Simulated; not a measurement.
# CaGe3, PBE: a self-consistent calculation at fixed positions

Program: an electronic-structure code (development build), plane waves with its own PAW datasets. The cell is a known structure type with other elements put in, at an estimated volume. It was generated, and needn't be a real material.

## Input

Lengths are in Å, energies in eV and positions fractional. Keys for the starting density, mixing and convergence are left out.

```yaml
crystal:
  lattice:
    - [4.290606, 0.0, 0.0]
    - [0.0, 4.290606, 0.0]
    - [0.0, 0.0, 4.290606]
  atoms:
    - { symbol: Ca, position: [0.0, 0.0, 0.0] }
    - { symbol: Ge, position: [0.0, 0.5, 0.5] }
    - { symbol: Ge, position: [0.5, 0.0, 0.5] }
    - { symbol: Ge, position: [0.5, 0.5, 0.0] }
kpoints:
  mp_grid: { grid: [4, 4, 4], shift: [0.0, 0.0, 0.0] }
magnetization:
  spin_polarized: false
scf:
  occupations: { method: methfessel_paxton, width: 0.174 }
  lower_state_search: "off"
hamiltonian:
  pseudopotentials: { kind: paw }
  xc: pbe
basis:
  ecutwfc: 420
```

## Result

- Free energy: -14702.5169 eV per cell, -3675.6292 eV per atom (its zero depends on the PAW datasets)
- Energy extrapolated to zero smearing: -14702.5128 eV per cell
- Valence electrons: 52
- k-points at the start of the run: 10
- Spin: not polarised

Electrons near each atom are the smooth valence density's integral over a sphere (radii in Å: Ca 1.40, Ge 1.40). The spheres may overlap, only waves up to 11 Å⁻¹ are summed, and the values aren't ionic charges.

| Atom | Electrons |
|---|---|
| Ca 1 | 8.69 |
| Ge 2 | 12.80 |
| Ge 3 | 12.80 |
| Ge 4 | 12.80 |

Long-wave Fourier components of the smooth valence density, as the integral over the cell of the density times exp(-iG·r), in electrons:

| h k l | d, Å | Re | Im |
|---|---|---|---|
| 0 0 1 | 4.291 | -4.16 | 0.00 |
| 0 1 0 | 4.291 | -4.16 | 0.00 |
| 1 0 0 | 4.291 | -4.16 | 0.00 |
| 0 1 1 | 3.034 | -4.06 | 0.00 |
| 0 1 -1 | 3.034 | -4.06 | 0.00 |
| 1 0 1 | 3.034 | -4.06 | 0.00 |
| 1 0 -1 | 3.034 | -4.06 | 0.00 |
| 1 1 0 | 3.034 | -4.06 | 0.00 |
| 1 -1 0 | 3.034 | -4.06 | 0.00 |
| 1 1 1 | 2.477 | 30.2 | 0.00 |
| 1 1 -1 | 2.477 | 30.2 | 0.00 |
| 1 -1 1 | 2.477 | 30.2 | 0.00 |
| 1 -1 -1 | 2.477 | 30.2 | 0.00 |
| 0 0 2 | 2.145 | 27.0 | 0.00 |

This state isn't known to be the ground state.
